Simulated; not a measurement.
# Br4N4Hf4, r2SCAN: a self-consistent calculation at fixed positions

Program: an electronic-structure code (development build), plane waves with its own PAW datasets. The cell is strained, with displaced atoms. It was generated, and needn't be a real material.

## Input

Lengths are in Å, energies in eV and positions fractional. Keys for the starting density, mixing and convergence are left out.

```yaml
crystal:
  lattice:
    - [4.043767, 3.502916, -3.3e-05]
    - [-4.042578, 3.501542, 0.003428]
    - [-0.003633, 0.004121, 8.489151]
  atoms:
    - { symbol: Br, position: [0.25043, 0.004393, 0.337552] }
    - { symbol: Br, position: [0.751486, 0.496394, 0.340085] }
    - { symbol: Br, position: [0.750606, 0.001984, 0.657705] }
    - { symbol: Br, position: [0.251633, 0.501222, 0.662291] }
    - { symbol: "N", position: [0.250819, 0.003844, 0.952886] }
    - { symbol: "N", position: [0.753321, 0.505051, 0.958038] }
    - { symbol: "N", position: [0.746632, 0.004061, 0.044501] }
    - { symbol: "N", position: [0.252176, 0.505425, 0.043883] }
    - { symbol: Hf, position: [0.503571, 0.254513, 0.09763] }
    - { symbol: Hf, position: [0.004411, 0.752783, 0.106043] }
    - { symbol: Hf, position: [0.99982, 0.253388, 0.897192] }
    - { symbol: Hf, position: [0.499536, 0.754177, 0.902141] }
kpoints:
  mp_grid: { grid: [4, 4, 2], shift: [0.5, 0.5, 0.5] }
magnetization:
  spin_polarized: false
scf:
  occupations: { method: fermi_dirac, width: 0.1089 }
  lower_state_search: "off"
hamiltonian:
  pseudopotentials: { kind: paw }
  xc: r2scan
basis:
  ecutwfc: 500
```

## Result

- Free energy: -75665.4306 eV per cell, -6305.4525 eV per atom (its zero depends on the PAW datasets)
- Energy extrapolated to zero smearing: -75665.4306 eV per cell
- Valence electrons: 152
- k-points at the start of the run: 16
- Spin: not polarised

Electrons near each atom are the smooth valence density's integral over a sphere (radii in Å: Br 1.40, N 1.02, Hf 1.40). The spheres may overlap, only waves up to 11 Å⁻¹ are summed, and the values aren't ionic charges.

| Atom | Electrons |
|---|---|
| Br 1 | 6.20 |
| Br 2 | 6.19 |
| Br 3 | 6.18 |
| Br 4 | 6.20 |
| N 5 | 5.15 |
| N 6 | 5.16 |
| N 7 | 5.16 |
| N 8 | 5.17 |
| Hf 9 | 24.41 |
| Hf 10 | 24.31 |
| Hf 11 | 24.33 |
| Hf 12 | 24.40 |

Long-wave Fourier components of the smooth valence density, as its integral over the cell times exp(-iG·r), in electrons:

| h k l | d, Å | Re | Im |
|---|---|---|---|
| 0 0 1 | 8.489 | 83.5 | -0.38 |
| 1 0 0 | 5.295 | -0.10 | -0.15 |
| 0 1 0 | 5.293 | -0.12 | -0.22 |
| 0 1 1 | 4.494 | 1.04 | 0.10 |
| 1 0 1 | 4.493 | -1.03 | -0.60 |
| 1 0 -1 | 4.492 | -1.28 | 0.10 |
| 0 1 -1 | 4.489 | -1.44 | -0.25 |
| 0 0 2 | 4.245 | 31.3 | -0.24 |
| 1 -1 0 | 4.043 | -1.35 | -0.01 |
| 1 -1 -1 | 3.651 | 53.5 | 0.58 |
| 1 -1 1 | 3.649 | -55.4 | -0.25 |
| 1 1 0 | 3.502 | 0.95 | -0.03 |
| 0 1 2 | 3.314 | 0.91 | -0.33 |
| 1 0 2 | 3.312 | -2.83 | 0.34 |

This state isn't known to be the ground state.
